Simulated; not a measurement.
# Pr2O4, PBE +U: a self-consistent calculation at fixed positions

Program: an electronic-structure code (development build), plane waves with its own PAW datasets. The cell is a known structure type with other elements put in, at an estimated volume. It was generated, and needn't be a real material.

## Input

Lengths are in Å, energies in eV and positions fractional. Keys for the starting density, mixing and convergence are left out.

```yaml
crystal:
  lattice:
    - [2.74147472, 2.74147472, 0.0]
    - [-2.74147472, 2.74147472, 0.0]
    - [0.0, 0.0, 5.48294945]
  atoms:
    - { symbol: Pr, position: [0.0, 0.0, 0.0], spin: 1.0 }
    - { symbol: Pr, position: [0.5, 0.5, 0.5], spin: 1.0 }
    - { symbol: O, position: [0.5, 0.0, 0.25] }
    - { symbol: O, position: [0.0, 0.5, 0.75] }
    - { symbol: O, position: [0.5, 0.0, 0.75] }
    - { symbol: O, position: [0.0, 0.5, 0.25] }
kpoints:
  mp_grid: { grid: [5, 5, 4], shift: [0.5, 0.5, 0.0] }
magnetization:
  spin_polarized: true
scf:
  occupations: { method: fermi_dirac, width: 0.0576 }
hamiltonian:
  pseudopotentials: { kind: paw }
  xc: pbe
  hubbard:
    projectors: all-electron-ortho-atomic
    sites: [{ species: Pr, l: f, u_eff: 6.55 }]
basis:
  ecutwfc: 420
```

## Result

- Free energy: -16143.0846 eV per cell, -2690.5141 eV per atom (its zero depends on the PAW datasets)
- Energy extrapolated to zero smearing: -16143.0693 eV per cell
- Valence electrons: 50
- k-points at the start of the run: 51 (the crystal's symmetry wasn't imposed)
- Spin: collinear
- Total spin moment of the cell: about 2.0 μB

Electrons near each atom are the smooth valence density's integral over a sphere (radii in Å: Pr 1.40, O 0.95). The spheres may overlap, only waves up to 11 Å⁻¹ are summed, and the values aren't ionic charges. The spin moments are the program's own, from other spheres that don't overlap.

| Atom | Electrons | Spin moment, μB |
|---|---|---|
| Pr 1 | 10.41 | 1.46 |
| Pr 2 | 10.50 | 1.72 |
| O 3 | 5.65 | -0.34 |
| O 4 | 5.65 | -0.34 |
| O 5 | 5.65 | -0.34 |
| O 6 | 5.65 | -0.34 |

Long-wave Fourier components of the smooth valence density, as its integral over the cell times exp(-iG·r), in electrons:

| h k l | d, Å | Re | Im |
|---|---|---|---|
| 0 0 1 | 5.483 | -0.06 | 0.00 |
| 0 1 0 | 3.877 | -0.09 | 0.00 |
| 1 0 0 | 3.877 | -0.09 | 0.00 |
| 0 1 1 | 3.166 | 12.0 | 0.00 |
| 0 1 -1 | 3.166 | 12.0 | 0.00 |
| 1 0 1 | 3.166 | 12.0 | 0.00 |
| 1 0 -1 | 3.166 | 12.0 | 0.00 |
| 0 0 2 | 2.741 | -7.34 | 0.00 |
| 1 1 0 | 2.741 | -7.37 | 0.00 |
| 1 -1 0 | 2.741 | -7.37 | 0.00 |
| 1 1 1 | 2.452 | -0.10 | 0.00 |
| 1 1 -1 | 2.452 | -0.10 | 0.00 |
| 1 -1 1 | 2.452 | -0.10 | 0.00 |
| 1 -1 -1 | 2.452 | -0.10 | 0.00 |

This state isn't known to be the ground state. An open f shell has many self-consistent states, and a run often ends in a higher one.
